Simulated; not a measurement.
# Be3F6, a composed functional: a self-consistent calculation at fixed positions

Program: an electronic-structure code (development build), plane waves with its own PAW datasets. The cell matches entry 1537223 of the Crystallography Open Database, at 0.985 times its volume per atom.

## Input

Lengths are in Å, energies in eV and positions fractional. Keys for the starting density, mixing and convergence are left out.

```yaml
crystal:
  lattice:
    - [4.665025, 0.0, 0.0]
    - [-2.332512, 4.040033, 0.0]
    - [0.0, 0.0, 5.159589]
  atoms:
    - { symbol: Be, position: [0.47, 0.0, 0.3333] }
    - { symbol: Be, position: [0.0, 0.47, 0.66663] }
    - { symbol: Be, position: [0.53, 0.53, 0.99997] }
    - { symbol: F, position: [0.419, 0.269, 0.213] }
    - { symbol: F, position: [0.731, 0.15, 0.54633] }
    - { symbol: F, position: [0.85, 0.581, 0.87967] }
    - { symbol: F, position: [0.269, 0.419, 0.787] }
    - { symbol: F, position: [0.15, 0.731, 0.45367] }
    - { symbol: F, position: [0.581, 0.85, 0.12033] }
kpoints:
  mp_grid: { grid: [5, 5, 4], shift: [0.0, 0.0, 0.5] }
magnetization:
  spin_polarized: false
scf:
  occupations: { method: fermi_dirac }
  lower_state_search: "off"
hamiltonian:
  pseudopotentials: { kind: paw }
  xc: { exchange: { pbe: 0.54, rpbe: 0.46 }, correlation: lda }
basis:
  ecutwfc: 420
```

## Result

- Free energy: -5214.4513 eV per cell, -579.3835 eV per atom (its zero depends on the PAW datasets)
- Energy extrapolated to zero smearing: -5214.4513 eV per cell
- Valence electrons: 48
- k-points at the start of the run: 18
- Spin: not polarised

Electrons near each atom are the smooth valence density's integral over a sphere (radii in Å: Be 1.31, F 0.96). The spheres may overlap, only waves up to 11 Å⁻¹ are summed, and the values aren't ionic charges.

| Atom | Electrons |
|---|---|
| Be 1 | 6.30 |
| Be 2 | 6.30 |
| Be 3 | 6.30 |
| F 4 | 6.87 |
| F 5 | 6.87 |
| F 6 | 6.87 |
| F 7 | 6.87 |
| F 8 | 6.87 |
| F 9 | 6.87 |

Long-wave Fourier components of the smooth valence density, as its integral over the cell times exp(-iG·r), in electrons:

| h k l | d, Å | Re | Im |
|---|---|---|---|
| 0 1 0 | 4.040 | -5.75 | 0.00 |
| 1 0 0 | 4.040 | -5.75 | 0.00 |
| 1 -1 0 | 4.040 | -5.75 | 0.00 |
| 0 1 1 | 3.181 | -4.06 | -7.03 |
| 0 1 -1 | 3.181 | -7.01 | 12.1 |
| 1 0 1 | 3.181 | -7.01 | 12.1 |
| 1 0 -1 | 3.181 | -4.06 | -7.03 |
| 1 -1 1 | 3.181 | 8.11 | 0.00 |
| 1 -1 -1 | 3.181 | 14.0 | 0.00 |
| 1 1 0 | 2.333 | -5.33 | 11.0 |
| 2 -1 0 | 2.333 | -5.33 | -11.0 |
| 1 -2 0 | 2.333 | -5.33 | 11.0 |
| 0 1 2 | 2.174 | 1.46 | -2.54 |
| 0 1 -2 | 2.174 | 9.38 | 16.2 |

This state isn't known to be the ground state.
